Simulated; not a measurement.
# HMg4, PBE: a self-consistent calculation at fixed positions

Program: an electronic-structure code (development build), plane waves with its own PAW datasets. The cell is a crystal's, with a point defect. It was generated, and needn't be a real material.

## Input

Lengths are in Å, energies in eV and positions fractional. Keys for the starting density, mixing and convergence are left out.

```yaml
crystal:
  lattice:
    - [0.052451, -0.031257, 4.709348]
    - [3.005068, -2.956388, 2.40674]
    - [2.934072, 2.937843, -2.341491]
  atoms:
    - { symbol: H, position: [0.743035, 0.000318, 0.993623] }
    - { symbol: Mg, position: [0.658762, 0.501691, 0.802169] }
    - { symbol: Mg, position: [0.161055, 0.170432, 0.498603] }
    - { symbol: Mg, position: [0.346944, 0.49901, 0.19741] }
    - { symbol: Mg, position: [0.834362, 0.830349, 0.503007] }
kpoints:
  mp_grid: { grid: [5, 4, 4], shift: [0.0, 0.0, 0.5] }
magnetization:
  spin_polarized: false
scf:
  occupations: { method: fermi_dirac }
  lower_state_search: "off"
hamiltonian:
  pseudopotentials: { kind: paw }
  xc: pbe
basis:
  ecutwfc: 420
```

## Result

- Free energy: -7709.5894 eV per cell, -1541.9179 eV per atom (its zero depends on the PAW datasets)
- Energy extrapolated to zero smearing: -7709.5631 eV per cell
- Valence electrons: 41
- k-points at the start of the run: 40
- Spin: not polarised

Electrons near each atom are the smooth valence density's integral over a sphere (radii in Å: H 0.66, Mg 1.40). The spheres may overlap, only waves up to 11 Å⁻¹ are summed, and the values aren't ionic charges.

| Atom | Electrons |
|---|---|
| H 1 | 0.57 |
| Mg 2 | 9.08 |
| Mg 3 | 9.07 |
| Mg 4 | 9.08 |
| Mg 5 | 9.07 |

Long-wave Fourier components of the smooth valence density, as its integral over the cell times exp(-iG·r), in electrons:

| h k l | d, Å | Re | Im |
|---|---|---|---|
| 0 1 0 | 4.184 | -7.61 | 0.01 |
| 0 0 1 | 4.159 | -10.2 | 0.13 |
| 1 1 0 | 3.729 | 0.76 | 0.49 |
| 1 1 -1 | 3.695 | -1.57 | 1.10 |
| 1 0 -1 | 3.650 | 1.55 | 0.42 |
| 1 0 0 | 3.647 | -0.65 | 1.03 |
| 0 1 1 | 2.969 | -10.9 | 0.08 |
| 0 1 -1 | 2.931 | -10.3 | -0.03 |
| 2 1 -1 | 2.354 | 24.5 | -0.13 |
| 1 2 0 | 2.339 | -19.3 | 0.59 |
| 1 2 -1 | 2.321 | 20.2 | 0.55 |
| 1 1 1 | 2.318 | 18.1 | 0.37 |
| 1 1 -2 | 2.293 | -18.2 | 0.66 |
| 1 0 -2 | 2.291 | 17.9 | 0.46 |

This state isn't known to be the ground state.
